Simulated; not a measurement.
# PrB2Ru3TlCl, r2SCAN: a self-consistent calculation at fixed positions

Program: an electronic-structure code (development build), plane waves with its own PAW datasets. The cell is a stack of two films. It was generated, and needn't be a real material.

## Input

Lengths are in Å, energies in eV and positions fractional. Keys for the starting density, mixing and convergence are left out.

```yaml
crystal:
  lattice:
    - [4.700982, -0.045026, -0.00572]
    - [0.032858, -3.387937, 0.038878]
    - [-0.011486, -0.10697, 9.355267]
  atoms:
    - { symbol: Pr, position: [0.447602, 0.222099, 0.095456], spin: 2.0 }
    - { symbol: B, position: [0.435021, 0.210951, 0.443316], spin: 0.0 }
    - { symbol: B, position: [0.883953, 0.216905, 0.273249], spin: 0.0 }
    - { symbol: Ru, position: [0.903703, 0.692679, 0.075969], spin: 2.0 }
    - { symbol: Ru, position: [0.636341, 0.711879, 0.35568], spin: 2.0 }
    - { symbol: Ru, position: [0.142583, 0.675081, 0.348918], spin: 2.0 }
    - { symbol: Tl, position: [0.732423, 0.071979, 0.847415], spin: 0.0 }
    - { symbol: Cl, position: [0.234788, 0.531572, 0.667489], spin: 0.0 }
kpoints:
  mp_grid: { grid: [4, 5, 2], shift: [0.0, 0.0, 0.5] }
magnetization:
  spin_polarized: true
scf:
  occupations: { method: fermi_dirac }
hamiltonian:
  pseudopotentials: { kind: paw }
  xc: r2scan
basis:
  ecutwfc: 500
```

## Result

- Free energy: -37473.3979 eV per cell, -4684.1747 eV per atom (its zero depends on the PAW datasets)
- Energy extrapolated to zero smearing: -37473.3091 eV per cell
- Valence electrons: 87
- k-points at the start of the run: 20
- Spin: collinear
- Total spin moment of the cell: about 1.7 μB

Electrons near each atom are the smooth valence density's integral over a sphere (radii in Å: Pr 1.40, B 1.15, Ru 1.40, Tl 1.40, Cl 1.28). The spheres may overlap, only waves up to 11 Å⁻¹ are summed, and the values aren't ionic charges. The spin moments are the program's own, from other spheres that don't overlap.

| Atom | Electrons | Spin moment, μB |
|---|---|---|
| Pr 1 | 10.73 | 1.92 |
| B 2 | 2.71 | 0.01 |
| B 3 | 2.96 | 0.01 |
| Ru 4 | 15.31 | -0.25 |
| Ru 5 | 15.82 | -0.06 |
| Ru 6 | 15.58 | -0.06 |
| Tl 7 | 11.34 | 0.00 |
| Cl 8 | 6.13 | 0.00 |

Long-wave Fourier components of the smooth valence density, as its integral over the cell times exp(-iG·r), in electrons:

| h k l | d, Å | Re | Im |
|---|---|---|---|
| 0 0 1 | 9.353 | 5.66 | -25.9 |
| 1 0 0 | 4.700 | 0.90 | 9.16 |
| 0 0 2 | 4.677 | -3.07 | 12.2 |
| 1 0 -1 | 4.205 | 4.50 | 13.5 |
| 1 0 1 | 4.195 | 2.92 | 10.8 |
| 0 1 0 | 3.387 | -6.37 | 17.8 |
| 1 0 -2 | 3.320 | 7.73 | 5.37 |
| 1 0 2 | 3.311 | -7.04 | -1.89 |
| 0 1 1 | 3.208 | 23.4 | -0.12 |
| 0 1 -1 | 3.161 | -9.03 | -16.8 |
| 0 0 3 | 3.118 | 15.5 | -20.7 |
| 0 1 2 | 2.773 | -9.40 | 3.34 |
| 1 1 0 | 2.773 | -8.56 | 19.4 |
| 1 -1 0 | 2.723 | -2.52 | -2.93 |

This state isn't known to be the ground state. An open f shell has many self-consistent states, and a run often ends in a higher one.
